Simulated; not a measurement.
# As2Fe2F4O4, PBE +U: a self-consistent calculation at fixed positions

Program: an electronic-structure code (development build), plane waves with its own PAW datasets. The cell is a slab in vacuum. It was generated, and needn't be a real material.

## Input

Lengths are in Å, energies in eV and positions fractional. Keys for the starting density, mixing and convergence are left out.

```yaml
crystal:
  lattice:
    - [5.291922, 0.0, 0.0]
    - [-1.290965, 6.022847, 0.0]
    - [0.0, 0.0, 20.91764361]
  atoms:
    - { symbol: As, position: [0.264281, 0.813228, 0.52289324] }
    - { symbol: As, position: [0.755574, 0.931281, 0.44412336] }
    - { symbol: Fe, position: [0.0197, 0.213712, 0.59364448], spin: 4.0 }
    - { symbol: Fe, position: [0.522102, 0.373192, 0.48292047], spin: -4.0 }
    - { symbol: F, position: [0.179482, 0.338435, 0.43030166] }
    - { symbol: F, position: [0.337342, 0.368774, 0.56061118] }
    - { symbol: F, position: [0.820401, 0.396465, 0.54002965] }
    - { symbol: F, position: [0.692934, 0.369907, 0.40635552] }
    - { symbol: O, position: [0.982006, 0.007912, 0.52151333] }
    - { symbol: O, position: [0.531694, 0.673679, 0.48081668] }
    - { symbol: O, position: [0.045085, 0.733193, 0.44310074] }
    - { symbol: O, position: [0.468012, 0.060787, 0.48622587] }
kpoints:
  mp_grid: { grid: [4, 3, 1], shift: [0.0, 0.5, 0.0] }
magnetization:
  spin_polarized: true
scf:
  occupations: { method: gaussian, width: 0.0929 }
hamiltonian:
  pseudopotentials: { kind: paw }
  xc: pbe
  hubbard:
    projectors: all-electron-ortho-atomic
    sites: [{ species: Fe, l: d, u_eff: 2.54 }]
efield:
  axis: 3
  dipole_correction: true
basis:
  ecutwfc: 420
```

## Result

- Free energy: -24166.1785 eV per cell, -2013.8482 eV per atom (its zero depends on the PAW datasets)
- Energy extrapolated to zero smearing: -24166.1660 eV per cell
- Valence electrons: 114
- k-points at the start of the run: 7
- Spin: collinear
- Total spin moment of the cell: about 0.0 μB

Electrons near each atom are the smooth valence density's integral over a sphere (radii in Å: As 1.40, Fe 1.40, F 0.96, O 0.95). The spheres may overlap, only waves up to 11 Å⁻¹ are summed, and the values aren't ionic charges. The spin moments are the program's own, from other spheres that don't overlap.

| Atom | Electrons | Spin moment, μB |
|---|---|---|
| As 1 | 14.34 | -0.01 |
| As 2 | 13.98 | 0.00 |
| Fe 3 | 15.39 | 3.09 |
| Fe 4 | 16.42 | -3.57 |
| F 5 | 6.58 | -0.01 |
| F 6 | 6.77 | 0.02 |
| F 7 | 6.71 | -0.01 |
| F 8 | 6.64 | -0.17 |
| O 9 | 5.64 | 0.09 |
| O 10 | 5.74 | -0.03 |
| O 11 | 5.42 | 0.42 |
| O 12 | 5.75 | 0.00 |

Long-wave Fourier components of the smooth valence density, as its integral over the cell times exp(-iG·r), in electrons:

| h k l | d, Å | Re | Im |
|---|---|---|---|
| 0 0 1 | 20.918 | -106 | -1.10 |
| 0 0 2 | 10.459 | 85.3 | 2.70 |
| 0 0 3 | 6.973 | -57.1 | -4.86 |
| 0 1 0 | 6.023 | -0.17 | -17.7 |
| 0 1 1 | 5.788 | 6.53 | 15.7 |
| 0 1 -1 | 5.788 | -6.81 | 12.9 |
| 0 0 4 | 5.229 | 28.9 | 7.15 |
| 0 1 2 | 5.219 | -10.3 | -7.20 |
| 0 1 -2 | 5.219 | 12.2 | -3.56 |
| 1 0 0 | 5.174 | -0.62 | -0.30 |
| 1 0 1 | 5.023 | 10.9 | 8.91 |
| 1 0 -1 | 5.023 | -5.13 | -7.33 |
| 1 0 2 | 4.638 | -22.7 | -15.7 |
| 1 0 -2 | 4.638 | 5.29 | 11.5 |

This state isn't known to be the ground state.
